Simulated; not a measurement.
# B3NaBa4N6, PBE: a self-consistent calculation at fixed positions

Program: an electronic-structure code (development build), plane waves with its own PAW datasets. The cell is strained, with displaced atoms. It was generated, and needn't be a real material.

## Input

Lengths are in Å, energies in eV and positions fractional. Keys for the starting density, mixing and convergence are left out.

```yaml
crystal:
  lattice:
    - [-3.968473, 3.988045, 3.970832]
    - [4.029851, -4.028067, 4.072233]
    - [3.900816, 3.96041, -4.010854]
  atoms:
    - { symbol: B, position: [0.990193, 0.48338, 0.481459] }
    - { symbol: B, position: [0.490802, 0.002648, 0.503586] }
    - { symbol: B, position: [0.491382, 0.501914, 0.984217] }
    - { symbol: Na, position: [0.997231, 0.987645, 0.993947] }
    - { symbol: Ba, position: [0.491271, 0.497939, 0.483028] }
    - { symbol: Ba, position: [0.49614, 0.010136, 0.003764] }
    - { symbol: Ba, position: [0.998682, 0.969483, 0.482881] }
    - { symbol: Ba, position: [0.003475, 0.510309, 0.992544] }
    - { symbol: "N", position: [0.00837, 0.338497, 0.336909] }
    - { symbol: "N", position: [0.327096, 0.984638, 0.332883] }
    - { symbol: "N", position: [0.999011, 0.67632, 0.674882] }
    - { symbol: "N", position: [0.662015, 0.009025, 0.673644] }
    - { symbol: "N", position: [0.330428, 0.323949, 0.984281] }
    - { symbol: "N", position: [0.661664, 0.674384, 0.997702] }
kpoints:
  mp_grid: { grid: [3, 3, 3], shift: [0.5, 0.5, 0.5] }
magnetization:
  spin_polarized: false
scf:
  occupations: { method: methfessel_paxton, width: 0.1658 }
  lower_state_search: "off"
hamiltonian:
  pseudopotentials: { kind: paw }
  xc: pbe
basis:
  ecutwfc: 420
```

## Result

- Free energy: -28068.9050 eV per cell, -2004.9218 eV per atom (its zero depends on the PAW datasets)
- Energy extrapolated to zero smearing: -28068.9050 eV per cell
- Valence electrons: 88
- k-points at the start of the run: 14
- Spin: not polarised

Electrons near each atom are the smooth valence density's integral over a sphere (radii in Å: B 1.15, Na 1.40, Ba 1.40, N 1.02). The spheres may overlap, only waves up to 11 Å⁻¹ are summed, and the values aren't ionic charges.

| Atom | Electrons |
|---|---|
| B 1 | 4.40 |
| B 2 | 4.77 |
| B 3 | 4.37 |
| Na 4 | 8.31 |
| Ba 5 | 7.38 |
| Ba 6 | 7.39 |
| Ba 7 | 7.40 |
| Ba 8 | 7.39 |
| N 9 | 5.20 |
| N 10 | 5.18 |
| N 11 | 4.89 |
| N 12 | 5.05 |
| N 13 | 5.02 |
| N 14 | 5.07 |

Long-wave Fourier components of the smooth valence density, as the integral over the cell of the density times exp(-iG·r), in electrons:

| h k l | d, Å | Re | Im |
|---|---|---|---|
| 0 1 0 | 5.690 | 6.22 | 2.04 |
| 0 1 -1 | 5.681 | 5.44 | -0.30 |
| 1 -1 0 | 5.661 | 5.40 | -2.30 |
| 1 0 0 | 5.625 | 5.75 | -1.10 |
| 1 0 -1 | 5.604 | 5.73 | 0.36 |
| 0 0 1 | 5.566 | 6.12 | -0.14 |
| 1 1 -1 | 4.021 | 4.58 | 1.51 |
| 1 -1 1 | 3.974 | 5.05 | -0.26 |
| 1 -1 -1 | 3.965 | 4.42 | 0.10 |
| 0 2 -1 | 3.306 | -7.34 | -1.28 |
| 1 -2 1 | 3.287 | -4.40 | 0.69 |
| 1 -2 0 | 3.287 | -6.99 | -3.53 |
| 1 1 0 | 3.265 | -6.01 | 1.92 |
| 1 1 -2 | 3.254 | -5.69 | -0.13 |

This state isn't known to be the ground state.
